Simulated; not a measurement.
# PtSbMn, r2SCAN with spin-orbit coupling: a self-consistent calculation at fixed positions

Program: an electronic-structure code (development build), plane waves with its own PAW datasets. The cell is strained, with displaced atoms. It was generated, and needn't be a real material.

## Input

Lengths are in Å, energies in eV and positions fractional. Keys for the starting density, mixing and convergence are left out.

```yaml
crystal:
  lattice:
    - [-0.02976, 3.173586, 3.191168]
    - [3.171218, 0.004245, 3.157163]
    - [3.195866, 3.16423, -0.020404]
  atoms:
    - { symbol: Pt, position: [0.262, 0.281488, 0.186338] }
    - { symbol: Sb, position: [0.01163, 0.034734, 0.980423] }
    - { symbol: Mn, position: [0.490178, 0.510509, 0.511078], spin: 4.5, spin_axis: [0.71061, 0.70357, -0.00454] }
kpoints:
  mp_grid: { grid: [5, 5, 5], shift: [0.5, 0.0, 0.0] }
magnetization:
  noncollinear: true
  spin_orbit: true
scf:
  occupations: { method: cold, width: 0.024 }
hamiltonian:
  pseudopotentials: { kind: paw_fr }
  xc: r2scan
basis:
  ecutwfc: 500
```

## Result

- Free energy: -22904.5217 eV per cell, -7634.8406 eV per atom (its zero depends on the PAW datasets)
- Energy extrapolated to zero smearing: -22904.5217 eV per cell
- Valence electrons: 48
- k-points at the start of the run: 125
- Spin: spinor wavefunctions
- Total spin moment of the cell: about (3.0, 3.0, 0.0) μB

Electrons near each atom are the smooth valence density's integral over a sphere (radii in Å: Pt 1.40, Sb 1.40, Mn 1.40). The spheres may overlap, only waves up to 11 Å⁻¹ are summed, and the values aren't ionic charges. The spin moments are the program's own, under a smooth weight round each atom that overlaps its neighbours', so an atom can show some of a neighbour's spin and they needn't add up to the total.

| Atom | Electrons | Spin moment (x, y, z), μB |
|---|---|---|
| Pt 1 | 17.16 | 0.06, 0.06, 0.00 |
| Sb 2 | 13.14 | -0.05, -0.05, 0.00 |
| Mn 3 | 14.01 | 2.80, 2.77, -0.02 |

Long-wave Fourier components of the smooth valence density, as its integral over the cell times exp(-iG·r), in electrons:

| h k l | d, Å | Re | Im |
|---|---|---|---|
| 1 0 0 | 3.704 | -2.18 | -14.3 |
| 0 0 1 | 3.689 | 3.77 | -9.70 |
| 1 1 1 | 3.658 | -2.97 | 11.8 |
| 0 1 0 | 3.651 | -3.95 | -13.9 |
| 0 1 1 | 3.198 | 8.58 | -4.67 |
| 1 1 0 | 3.184 | 8.50 | 0.41 |
| 1 0 1 | 3.167 | 9.04 | -3.28 |
| 1 0 -1 | 2.276 | 22.0 | -3.77 |
| 1 -1 0 | 2.252 | 22.6 | 2.98 |
| 2 1 1 | 2.250 | 22.6 | -1.29 |
| 1 1 2 | 2.248 | 21.5 | 2.36 |
| 0 1 -1 | 2.240 | 20.9 | -6.48 |
| 1 2 1 | 2.237 | 22.0 | -4.20 |
| 1 -1 -1 | 1.937 | 0.12 | 4.34 |

This state isn't known to be the ground state.
